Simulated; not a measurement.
# K2Zn2As, PBE with spin-orbit coupling: a self-consistent calculation at fixed positions

Program: an electronic-structure code (development build), plane waves with its own PAW datasets. The cell is a crystal's, with a point defect. It was generated, and needn't be a real material.

## Input

Lengths are in Å, energies in eV and positions fractional. Keys for the starting density, mixing and convergence are left out.

```yaml
crystal:
  lattice:
    - [4.023457, -0.015303, 0.124714]
    - [-2.024982, 3.799105, -0.15666]
    - [0.30173, -0.263451, 10.396689]
  atoms:
    - { symbol: K, position: [0.989051, 0.991514, 0.006063] }
    - { symbol: K, position: [0.02263, 0.005886, 0.5034] }
    - { symbol: Zn, position: [0.345043, 0.68054, 0.753828] }
    - { symbol: Zn, position: [0.655764, 0.342987, 0.252746] }
    - { symbol: As, position: [0.351897, 0.676529, 0.248966] }
kpoints:
  mp_grid: { grid: [5, 5, 2], shift: [0.0, 0.5, 0.5] }
magnetization:
  noncollinear: true
  spin_orbit: true
scf:
  occupations: { method: fermi_dirac }
hamiltonian:
  pseudopotentials: { kind: paw_fr }
  xc: pbe
basis:
  ecutwfc: 420
```

## Result

- Free energy: -14570.6513 eV per cell, -2914.1303 eV per atom (its zero depends on the PAW datasets)
- Energy extrapolated to zero smearing: -14570.6135 eV per cell
- Valence electrons: 57
- k-points at the start of the run: 25
- Spin: spinor wavefunctions, with every site's spin moment under 0.01 μB

Electrons near each atom are the smooth valence density's integral over a sphere (radii in Å: K 1.40, Zn 1.40, As 1.40). The spheres may overlap, only waves up to 11 Å⁻¹ are summed, and the values aren't ionic charges.

| Atom | Electrons |
|---|---|
| K 1 | 7.84 |
| K 2 | 7.83 |
| Zn 3 | 10.89 |
| Zn 4 | 11.40 |
| As 5 | 14.18 |

Long-wave Fourier components of the smooth valence density, as its integral over the cell times exp(-iG·r), in electrons:

| h k l | d, Å | Re | Im |
|---|---|---|---|
| 0 0 1 | 10.373 | 0.17 | -14.6 |
| 0 0 2 | 5.186 | -19.9 | -0.14 |
| 0 1 0 | 3.788 | -2.34 | 11.2 |
| 0 1 -1 | 3.617 | 5.83 | -5.21 |
| 1 -1 0 | 3.557 | -1.76 | 8.94 |
| 1 0 0 | 3.542 | -5.48 | -9.40 |
| 0 1 1 | 3.502 | -5.87 | 6.93 |
| 0 0 3 | 3.458 | -0.42 | 10.6 |
| 1 -1 1 | 3.446 | -6.24 | 4.78 |
| 1 0 1 | 3.383 | 6.04 | 7.16 |
| 1 0 -1 | 3.322 | -6.08 | -5.49 |
| 1 -1 -1 | 3.289 | 6.07 | -2.56 |
| 0 1 -2 | 3.134 | 23.5 | -8.88 |
| 1 -1 2 | 3.044 | 22.4 | -9.82 |

This state isn't known to be the ground state.
